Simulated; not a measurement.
# K2Zn2Sb2, a composed functional: a self-consistent calculation at fixed positions

Program: an electronic-structure code (development build), plane waves with its own PAW datasets. The cell is strained, with displaced atoms. It was generated, and needn't be a real material.

## Input

Lengths are in Å, energies in eV and positions fractional. Keys for the starting density, mixing and convergence are left out.

```yaml
crystal:
  lattice:
    - [4.599447, -0.000129, -0.000206]
    - [-2.299835, 3.982211, 0.000727]
    - [-0.000476, 0.001666, 10.637806]
  atoms:
    - { symbol: K, position: [0.997628, 0.961995, 0.998507] }
    - { symbol: K, position: [0.035211, 0.993486, 0.48645] }
    - { symbol: Zn, position: [0.330837, 0.675548, 0.75188] }
    - { symbol: Zn, position: [0.645378, 0.331504, 0.248577] }
    - { symbol: Sb, position: [0.31574, 0.653886, 0.254873] }
    - { symbol: Sb, position: [0.680796, 0.325399, 0.742916] }
kpoints:
  mp_grid: { grid: [5, 5, 2], shift: [0.0, 0.0, 0.5] }
magnetization:
  spin_polarized: false
scf:
  occupations: { method: fermi_dirac }
  lower_state_search: "off"
hamiltonian:
  pseudopotentials: { kind: paw }
  xc: { exchange: { slater: 0.5, pbe: 0.5 }, correlation: pbe }
basis:
  ecutwfc: 420
```

## Result

- Free energy: -22309.5005 eV per cell, -3718.2501 eV per atom (its zero depends on the PAW datasets)
- Energy extrapolated to zero smearing: -22309.4935 eV per cell
- Valence electrons: 72
- k-points at the start of the run: 25
- Spin: not polarised

Electrons near each atom are the smooth valence density's integral over a sphere (radii in Å: K 1.40, Zn 1.40, Sb 1.40). The spheres may overlap, only waves up to 11 Å⁻¹ are summed, and the values aren't ionic charges.

| Atom | Electrons |
|---|---|
| K 1 | 7.82 |
| K 2 | 7.82 |
| Zn 3 | 11.20 |
| Zn 4 | 11.20 |
| Sb 5 | 13.21 |
| Sb 6 | 13.19 |

Long-wave Fourier components of the smooth valence density, as the integral over the cell of the density times exp(-iG·r), in electrons:

| h k l | d, Å | Re | Im |
|---|---|---|---|
| 0 0 1 | 10.638 | -0.81 | -0.64 |
| 0 0 2 | 5.319 | -31.7 | 1.06 |
| 1 -1 0 | 3.983 | -9.54 | -3.19 |
| 1 0 0 | 3.983 | -7.24 | -2.16 |
| 0 1 0 | 3.982 | -7.97 | 1.19 |
| 1 -1 -1 | 3.730 | -0.28 | 3.26 |
| 1 0 1 | 3.730 | -3.27 | 1.76 |
| 1 0 -1 | 3.730 | 4.05 | 0.71 |
| 1 -1 1 | 3.730 | 1.16 | -2.61 |
| 0 1 1 | 3.730 | 1.64 | 2.43 |
| 0 1 -1 | 3.729 | -1.31 | 0.26 |
| 0 0 3 | 3.546 | 1.85 | -1.23 |
| 1 -1 -2 | 3.189 | 30.2 | -3.43 |
| 1 0 2 | 3.188 | 29.3 | 0.84 |

This state isn't known to be the ground state.
